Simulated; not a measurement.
# Si4Hf4Tb4, PBE: a self-consistent calculation at fixed positions

Program: an electronic-structure code (development build), plane waves with its own PAW datasets. The cell is a known structure type with other elements put in, at an estimated volume. It was generated, and needn't be a real material.

## Input

Lengths are in Å, energies in eV and positions fractional. Keys for the starting density, mixing and convergence are left out.

```yaml
crystal:
  lattice:
    - [7.063069, 0.0, 0.0]
    - [0.0, 4.187799, 0.0]
    - [0.0, 0.0, 8.09519]
  atoms:
    - { symbol: Si, position: [0.7573, 0.25, 0.6223] }
    - { symbol: Si, position: [0.7427, 0.75, 0.1223] }
    - { symbol: Si, position: [0.2573, 0.25, 0.8777] }
    - { symbol: Si, position: [0.2427, 0.75, 0.3777] }
    - { symbol: Hf, position: [0.0257, 0.25, 0.1779] }
    - { symbol: Hf, position: [0.4743, 0.75, 0.6779] }
    - { symbol: Hf, position: [0.5257, 0.25, 0.3221] }
    - { symbol: Hf, position: [0.9743, 0.75, 0.8221] }
    - { symbol: Tb, position: [0.1448, 0.25, 0.5631] }
    - { symbol: Tb, position: [0.3552, 0.75, 0.0631] }
    - { symbol: Tb, position: [0.6448, 0.25, 0.9369] }
    - { symbol: Tb, position: [0.8552, 0.75, 0.4369] }
kpoints:
  mp_grid: { grid: [3, 4, 3], shift: [0.5, 0.0, 0.5] }
magnetization:
  spin_polarized: false
scf:
  occupations: { method: gaussian, width: 0.0433 }
  lower_state_search: "off"
hamiltonian:
  pseudopotentials: { kind: paw }
  xc: pbe
basis:
  ecutwfc: 420
```

## Result

- Free energy: -105184.6778 eV per cell, -8765.3898 eV per atom (its zero depends on the PAW datasets)
- Energy extrapolated to zero smearing: -105184.6343 eV per cell
- Valence electrons: 196
- k-points at the start of the run: 12
- Spin: not polarised

Electrons near each atom are the smooth valence density's integral over a sphere (radii in Å: Si 1.40, Hf 1.40, Tb 1.40). The spheres may overlap, only waves up to 11 Å⁻¹ are summed, and the values aren't ionic charges.

| Atom | Electrons |
|---|---|
| Si 1 | 3.60 |
| Si 2 | 3.60 |
| Si 3 | 3.60 |
| Si 4 | 3.60 |
| Hf 5 | 23.88 |
| Hf 6 | 23.88 |
| Hf 7 | 23.88 |
| Hf 8 | 23.88 |
| Tb 9 | 17.29 |
| Tb 10 | 17.29 |
| Tb 11 | 17.29 |
| Tb 12 | 17.29 |

Long-wave Fourier components of the smooth valence density, as its integral over the cell times exp(-iG·r), in electrons:

| h k l | d, Å | Re | Im |
|---|---|---|---|
| 1 0 1 | 5.322 | 2.43 | 0.00 |
| 1 0 -1 | 5.322 | 2.43 | 0.00 |
| 0 0 2 | 4.048 | -10.2 | 0.00 |
| 0 1 1 | 3.720 | -44.7 | 0.00 |
| 0 1 -1 | 3.720 | 44.7 | 0.00 |
| 2 0 0 | 3.531 | 53.1 | 0.00 |
| 1 0 2 | 3.512 | -32.5 | 0.00 |
| 1 0 -2 | 3.512 | 32.5 | 0.00 |
| 1 1 1 | 3.291 | 27.0 | 0.00 |
| 1 1 -1 | 3.291 | 27.0 | 0.00 |
| 1 -1 1 | 3.291 | -27.0 | 0.00 |
| 1 -1 -1 | 3.291 | -27.0 | 0.00 |
| 2 0 1 | 3.237 | -2.52 | 0.00 |
| 2 0 -1 | 3.237 | 2.52 | 0.00 |

This state isn't known to be the ground state.
